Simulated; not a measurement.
# Hg2La2Cs2Se6, PBE: a self-consistent calculation at fixed positions

Program: an electronic-structure code (development build), plane waves with its own PAW datasets. The cell is strained, with displaced atoms. It was generated, and needn't be a real material.

## Input

Lengths are in Å, energies in eV and positions fractional. Keys for the starting density, mixing and convergence are left out.

```yaml
crystal:
  lattice:
    - [4.334767, 0.024883, 0.07552]
    - [2.122913, -7.396312, 0.113485]
    - [-0.195746, 0.109824, -11.18652]
  atoms:
    - { symbol: Hg, position: [0.439394, 0.099645, 0.728726] }
    - { symbol: Hg, position: [0.581046, 0.922402, 0.232568] }
    - { symbol: La, position: [0.946816, 0.029543, 0.002696] }
    - { symbol: La, position: [0.040353, 0.005516, 0.500035] }
    - { symbol: Cs, position: [0.776816, 0.52361, 0.772463] }
    - { symbol: Cs, position: [0.296332, 0.462296, 0.219723] }
    - { symbol: Se, position: [0.267399, 0.289162, 0.956881] }
    - { symbol: Se, position: [0.674519, 0.736206, 0.425556] }
    - { symbol: Se, position: [0.712677, 0.705012, 0.053796] }
    - { symbol: Se, position: [0.405964, 0.265143, 0.541373] }
    - { symbol: Se, position: [0.127177, 0.843254, 0.757542] }
    - { symbol: Se, position: [0.947856, 0.138933, 0.240163] }
kpoints:
  mp_grid: { grid: [4, 3, 2], shift: [0.0, 0.0, 0.0] }
magnetization:
  spin_polarized: false
scf:
  occupations: { method: fermi_dirac }
  lower_state_search: "off"
hamiltonian:
  pseudopotentials: { kind: paw }
  xc: pbe
basis:
  ecutwfc: 420
```

## Result

- Free energy: -84296.2067 eV per cell, -7024.6839 eV per atom (its zero depends on the PAW datasets)
- Energy extrapolated to zero smearing: -84296.2063 eV per cell
- Valence electrons: 176
- k-points at the start of the run: 14
- Spin: not polarised

Electrons near each atom are the smooth valence density's integral over a sphere (radii in Å: Hg 1.40, La 1.40, Cs 1.40, Se 1.40). The spheres may overlap, only waves up to 11 Å⁻¹ are summed, and the values aren't ionic charges.

| Atom | Electrons |
|---|---|
| Hg 1 | 18.63 |
| Hg 2 | 18.73 |
| La 3 | 8.25 |
| La 4 | 8.20 |
| Cs 5 | 6.75 |
| Cs 6 | 6.75 |
| Se 7 | 15.09 |
| Se 8 | 15.06 |
| Se 9 | 15.05 |
| Se 10 | 15.13 |
| Se 11 | 15.02 |
| Se 12 | 15.19 |

Long-wave Fourier components of the smooth valence density, as its integral over the cell times exp(-iG·r), in electrons:

| h k l | d, Å | Re | Im |
|---|---|---|---|
| 0 0 1 | 11.180 | 4.70 | -4.19 |
| 0 1 0 | 7.407 | 41.7 | -3.75 |
| 0 1 -1 | 6.234 | -17.7 | 3.65 |
| 0 1 1 | 6.118 | 5.08 | -0.89 |
| 0 0 2 | 5.590 | -13.7 | -6.73 |
| 0 1 -2 | 4.506 | -19.9 | 1.30 |
| 0 1 2 | 4.419 | -32.9 | -11.1 |
| 1 0 0 | 4.172 | -16.4 | 1.33 |
| 1 1 0 | 4.145 | -36.3 | 1.73 |
| 1 0 -1 | 3.945 | -19.0 | 2.19 |
| 1 1 -1 | 3.937 | 7.62 | -8.47 |
| 1 0 1 | 3.873 | 43.8 | -0.78 |
| 1 1 1 | 3.837 | -17.2 | -0.28 |
| 0 0 3 | 3.727 | -2.95 | -5.28 |

This state isn't known to be the ground state.
